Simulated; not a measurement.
# SrRuRb2F6, LDA +U: a self-consistent calculation at fixed positions

Program: an electronic-structure code (development build), plane waves with its own PAW datasets. The cell is a known structure type with other elements put in, at an estimated volume. It was generated, and needn't be a real material.

## Input

Lengths are in Å, energies in eV and positions fractional. Keys for the starting density, mixing and convergence are left out.

```yaml
crystal:
  lattice:
    - [0.0, 4.369579, 4.369579]
    - [4.369579, 0.0, 4.369579]
    - [4.369579, 4.369579, 0.0]
  atoms:
    - { symbol: Sr, position: [0.5, 0.5, 0.5] }
    - { symbol: Ru, position: [0.0, 0.0, 0.0] }
    - { symbol: Rb, position: [0.25, 0.25, 0.25] }
    - { symbol: Rb, position: [0.75, 0.75, 0.75] }
    - { symbol: F, position: [0.766, 0.234, 0.234] }
    - { symbol: F, position: [0.234, 0.766, 0.234] }
    - { symbol: F, position: [0.234, 0.766, 0.766] }
    - { symbol: F, position: [0.766, 0.234, 0.766] }
    - { symbol: F, position: [0.234, 0.234, 0.766] }
    - { symbol: F, position: [0.766, 0.766, 0.234] }
kpoints:
  mp_grid: { grid: [4, 4, 4], shift: [0.0, 0.0, 0.0] }
magnetization:
  spin_polarized: true
scf:
  occupations: { method: fermi_dirac }
hamiltonian:
  pseudopotentials: { kind: paw }
  xc: lda
  hubbard:
    projectors: all-electron-ortho-atomic
    sites: [{ species: Ru, l: d, u_eff: 3.53 }]
    double_counting: amf
basis:
  ecutwfc: 420
```

## Result

- Free energy: -20318.2461 eV per cell, -2031.8246 eV per atom (its zero depends on the PAW datasets)
- Energy extrapolated to zero smearing: -20318.2461 eV per cell
- Valence electrons: 86
- k-points at the start of the run: 8
- Spin: collinear, with every site's spin moment under 0.01 μB

Electrons near each atom are the smooth valence density's integral over a sphere (radii in Å: Sr 1.40, Ru 1.40, Rb 1.40, F 0.96). The spheres may overlap, only waves up to 11 Å⁻¹ are summed, and the values aren't ionic charges.

| Atom | Electrons |
|---|---|
| Sr 1 | 8.23 |
| Ru 2 | 15.36 |
| Rb 3 | 7.43 |
| Rb 4 | 7.43 |
| F 5 | 6.71 |
| F 6 | 6.71 |
| F 7 | 6.71 |
| F 8 | 6.71 |
| F 9 | 6.71 |
| F 10 | 6.71 |

Eigenvalues of the Hubbard occupation matrices (spin up; spin down):

- Ru 2 4d: 0.19 0.19 0.99 0.99 0.99; 0.19 0.19 0.99 0.99 0.99

Long-wave Fourier components of the smooth valence density, as its integral over the cell times exp(-iG·r), in electrons:

| h k l | d, Å | Re | Im |
|---|---|---|---|
| 0 0 1 | 5.046 | 9.79 | 0.00 |
| 0 1 0 | 5.046 | 9.79 | 0.00 |
| 1 0 0 | 5.046 | 9.79 | 0.00 |
| 1 1 1 | 5.046 | 9.79 | 0.00 |
| 0 1 1 | 4.370 | 19.9 | 0.00 |
| 1 0 1 | 4.370 | 19.9 | 0.00 |
| 1 1 0 | 4.370 | 19.9 | 0.00 |
| 0 1 -1 | 3.090 | 12.6 | 0.00 |
| 1 0 -1 | 3.090 | 12.6 | 0.00 |
| 1 1 2 | 3.090 | 12.6 | 0.00 |
| 1 2 1 | 3.090 | 12.6 | 0.00 |
| 1 -1 0 | 3.090 | 12.6 | 0.00 |
| 2 1 1 | 3.090 | 12.6 | 0.00 |
| 0 1 2 | 2.635 | 3.51 | 0.00 |

This state isn't known to be the ground state.
